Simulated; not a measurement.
# Rb2Cl6Pb, r2SCAN: a self-consistent calculation at fixed positions

Program: an electronic-structure code (development build), plane waves with its own PAW datasets. The cell matches entry 1541551 of the Crystallography Open Database, at 1.023 times its volume per atom.

## Input

Lengths are in Å, energies in eV and positions fractional. Keys for the starting density, mixing and convergence are left out.

```yaml
crystal:
  lattice:
    - [0.0, 5.14823612, 5.14823612]
    - [5.14823612, 0.0, 5.14823612]
    - [5.14823612, 5.14823612, 0.0]
  atoms:
    - { symbol: Rb, position: [0.25, 0.25, 0.25] }
    - { symbol: Rb, position: [0.75, 0.75, 0.75] }
    - { symbol: Cl, position: [0.76, 0.24, 0.24] }
    - { symbol: Cl, position: [0.24, 0.76, 0.24] }
    - { symbol: Cl, position: [0.24, 0.76, 0.76] }
    - { symbol: Cl, position: [0.76, 0.24, 0.76] }
    - { symbol: Cl, position: [0.24, 0.24, 0.76] }
    - { symbol: Cl, position: [0.76, 0.76, 0.24] }
    - { symbol: Pb, position: [0.0, 0.0, 0.0] }
kpoints:
  mp_grid: { grid: [3, 3, 3], shift: [0.0, 0.0, 0.0] }
magnetization:
  spin_polarized: false
scf:
  occupations: { method: cold, width: 0.226 }
  lower_state_search: "off"
hamiltonian:
  pseudopotentials: { kind: paw }
  xc: r2scan
basis:
  ecutwfc: 500
```

## Result

- Free energy: -24991.8810 eV per cell, -2776.8757 eV per atom (its zero depends on the PAW datasets)
- Energy extrapolated to zero smearing: -24991.8810 eV per cell
- Valence electrons: 74
- k-points at the start of the run: 4
- Spin: not polarised

Electrons near each atom are the smooth valence density's integral over a sphere (radii in Å: Rb 1.40, Cl 1.28, Pb 1.40). The spheres may overlap, only waves up to 11 Å⁻¹ are summed, and the values aren't ionic charges.

| Atom | Electrons |
|---|---|
| Rb 1 | 7.43 |
| Rb 2 | 7.43 |
| Cl 3 | 6.23 |
| Cl 4 | 6.23 |
| Cl 5 | 6.23 |
| Cl 6 | 6.23 |
| Cl 7 | 6.23 |
| Cl 8 | 6.23 |
| Pb 9 | 12.08 |

Long-wave Fourier components of the smooth valence density, as its integral over the cell times exp(-iG·r), in electrons:

| h k l | d, Å | Re | Im |
|---|---|---|---|
| 0 1 0 | 5.945 | 13.6 | 0.00 |
| 1 0 0 | 5.945 | 13.6 | 0.00 |
| 1 1 1 | 5.945 | 13.6 | 0.00 |
| 0 0 1 | 5.945 | 13.6 | 0.00 |
| 0 1 1 | 5.148 | 8.91 | 0.00 |
| 1 0 1 | 5.148 | 8.91 | 0.00 |
| 1 1 0 | 5.148 | 8.91 | 0.00 |
| 1 2 1 | 3.640 | 10.2 | 0.00 |
| 1 -1 0 | 3.640 | 10.2 | 0.00 |
| 2 1 1 | 3.640 | 10.2 | 0.00 |
| 0 1 -1 | 3.640 | 10.2 | 0.00 |
| 1 0 -1 | 3.640 | 10.2 | 0.00 |
| 1 1 2 | 3.640 | 10.2 | 0.00 |
| 0 2 1 | 3.104 | 7.17 | 0.00 |

This state isn't known to be the ground state.
